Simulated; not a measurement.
# CdEu, a composed functional: a self-consistent calculation at fixed positions

Program: an electronic-structure code (development build), plane waves with its own PAW datasets. The cell is a known structure type with other elements put in, then strained and with its atoms displaced. It was generated, and needn't be a real material.

## Input

Lengths are in Å, energies in eV and positions fractional. Keys for the starting density, mixing and convergence are left out.

```yaml
crystal:
  lattice:
    - [3.92986, -0.05095, 0.041555]
    - [-0.05095, 3.819685, 0.088313]
    - [0.041555, 0.088313, 3.876847]
  atoms:
    - { symbol: Cd, position: [0.98938, 0.955053, 0.986199] }
    - { symbol: Eu, position: [0.501119, 0.474795, 0.418551] }
kpoints:
  mp_grid: { grid: [5, 5, 5], shift: [0.5, 0.0, 0.0] }
magnetization:
  spin_polarized: false
scf:
  occupations: { method: fermi_dirac }
  lower_state_search: standard
hamiltonian:
  pseudopotentials: { kind: paw }
  xc: { exchange: r2scan, correlation: pbe }
basis:
  ecutwfc: 500
```

## Result

- Free energy: -17040.0547 eV per cell, -8520.0273 eV per atom (its zero depends on the PAW datasets)
- Energy extrapolated to zero smearing: -17039.9875 eV per cell
- Valence electrons: 37
- k-points at the start of the run: 63
- Spin: not polarised

Electrons near each atom are the smooth valence density's integral over a sphere (radii in Å: Cd 1.40, Eu 1.40). The spheres may overlap, only waves up to 11 Å⁻¹ are summed, and the values aren't ionic charges.

| Atom | Electrons |
|---|---|
| Cd 1 | 18.78 |
| Eu 2 | 14.66 |

Long-wave Fourier components of the smooth valence density, as its integral over the cell times exp(-iG·r), in electrons:

| h k l | d, Å | Re | Im |
|---|---|---|---|
| 1 0 0 | 3.928 | 3.95 | 1.14 |
| 0 0 1 | 3.873 | 5.45 | -4.35 |
| 0 1 0 | 3.816 | 3.55 | 2.52 |
| 1 0 1 | 2.789 | 20.4 | 6.26 |
| 0 1 1 | 2.783 | 18.9 | 10.1 |
| 1 -1 0 | 2.775 | 21.2 | -4.19 |
| 1 0 -1 | 2.728 | 20.1 | -4.57 |
| 1 1 0 | 2.701 | 20.2 | 5.57 |
| 0 1 -1 | 2.657 | 20.1 | -0.56 |
| 1 -1 -1 | 2.275 | 4.45 | 1.40 |
| 1 1 1 | 2.267 | 3.88 | 0.02 |
| 1 -1 1 | 2.237 | 3.65 | -3.75 |
| 1 1 -1 | 2.167 | 3.36 | 5.01 |
| 2 0 0 | 1.964 | 14.7 | 1.12 |

This state isn't known to be the ground state.
